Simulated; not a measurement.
# O4Mn4N4, r2SCAN: a self-consistent calculation at fixed positions

Program: an electronic-structure code (development build), plane waves with its own PAW datasets. The cell is a known structure type with other elements put in, at an estimated volume. It was generated, and needn't be a real material.

## Input

Lengths are in Å, energies in eV and positions fractional. Keys for the starting density, mixing and convergence are left out.

```yaml
crystal:
  lattice:
    - [0.0, 3.710165, 0.0]
    - [6.191492, -1.855083, 0.0]
    - [1.919142, 0.0, -6.119108]
  atoms:
    - { symbol: O, position: [0.1347, 0.2694, 0.7891] }
    - { symbol: O, position: [0.8653, 0.7306, 0.2109] }
    - { symbol: O, position: [0.3586, 0.7172, 0.5069] }
    - { symbol: O, position: [0.6414, 0.2828, 0.4931] }
    - { symbol: Mn, position: [0.6024, 0.2048, 0.7937] }
    - { symbol: Mn, position: [0.3976, 0.7952, 0.2063] }
    - { symbol: Mn, position: [0.311, 0.622, 0.8058] }
    - { symbol: Mn, position: [0.689, 0.378, 0.1942] }
    - { symbol: "N", position: [0.7586, 0.5172, 0.8525] }
    - { symbol: "N", position: [0.2414, 0.4828, 0.1475] }
    - { symbol: "N", position: [0.4458, 0.8916, 0.8628] }
    - { symbol: "N", position: [0.5542, 0.1084, 0.1372] }
kpoints:
  mp_grid: { grid: [5, 3, 3], shift: [0.5, 0.5, 0.0] }
magnetization:
  spin_polarized: false
scf:
  occupations: { method: fermi_dirac, width: 0.0743 }
  lower_state_search: "off"
hamiltonian:
  pseudopotentials: { kind: paw }
  xc: r2scan
basis:
  ecutwfc: 500
```

## Result

- Free energy: -19421.9461 eV per cell, -1618.4955 eV per atom (its zero depends on the PAW datasets)
- Energy extrapolated to zero smearing: -19421.8470 eV per cell
- Valence electrons: 104
- k-points at the start of the run: 23
- Spin: not polarised

Electrons near each atom are the smooth valence density's integral over a sphere (radii in Å: O 0.95, Mn 1.40, N 1.02). The spheres may overlap, only waves up to 11 Å⁻¹ are summed, and the values aren't ionic charges.

| Atom | Electrons |
|---|---|
| O 1 | 5.62 |
| O 2 | 5.62 |
| O 3 | 5.57 |
| O 4 | 5.57 |
| Mn 5 | 15.67 |
| Mn 6 | 15.67 |
| Mn 7 | 15.57 |
| Mn 8 | 15.57 |
| N 9 | 4.80 |
| N 10 | 4.80 |
| N 11 | 4.79 |
| N 12 | 4.79 |

Long-wave Fourier components of the smooth valence density, as its integral over the cell times exp(-iG·r), in electrons:

| h k l | d, Å | Re | Im |
|---|---|---|---|
| 0 0 1 | 6.119 | 19.3 | 0.00 |
| 0 1 0 | 5.908 | -17.3 | 0.00 |
| 0 1 1 | 5.077 | 8.68 | 0.00 |
| 0 1 -1 | 3.729 | -13.8 | 0.00 |
| 1 0 0 | 3.540 | -32.4 | 0.00 |
| 1 -1 0 | 3.540 | -32.4 | 0.00 |
| 1 -1 -1 | 3.191 | 5.17 | 0.00 |
| 1 0 1 | 3.191 | 5.17 | 0.00 |
| 0 1 2 | 3.126 | 7.80 | 0.00 |
| 0 0 2 | 3.060 | -35.3 | 0.00 |
| 0 2 1 | 3.040 | 30.6 | 0.00 |
| 0 2 0 | 2.954 | -24.9 | 0.00 |
| 1 0 -1 | 2.951 | -12.9 | 0.00 |
| 1 -1 1 | 2.951 | -12.9 | 0.00 |

This state isn't known to be the ground state.
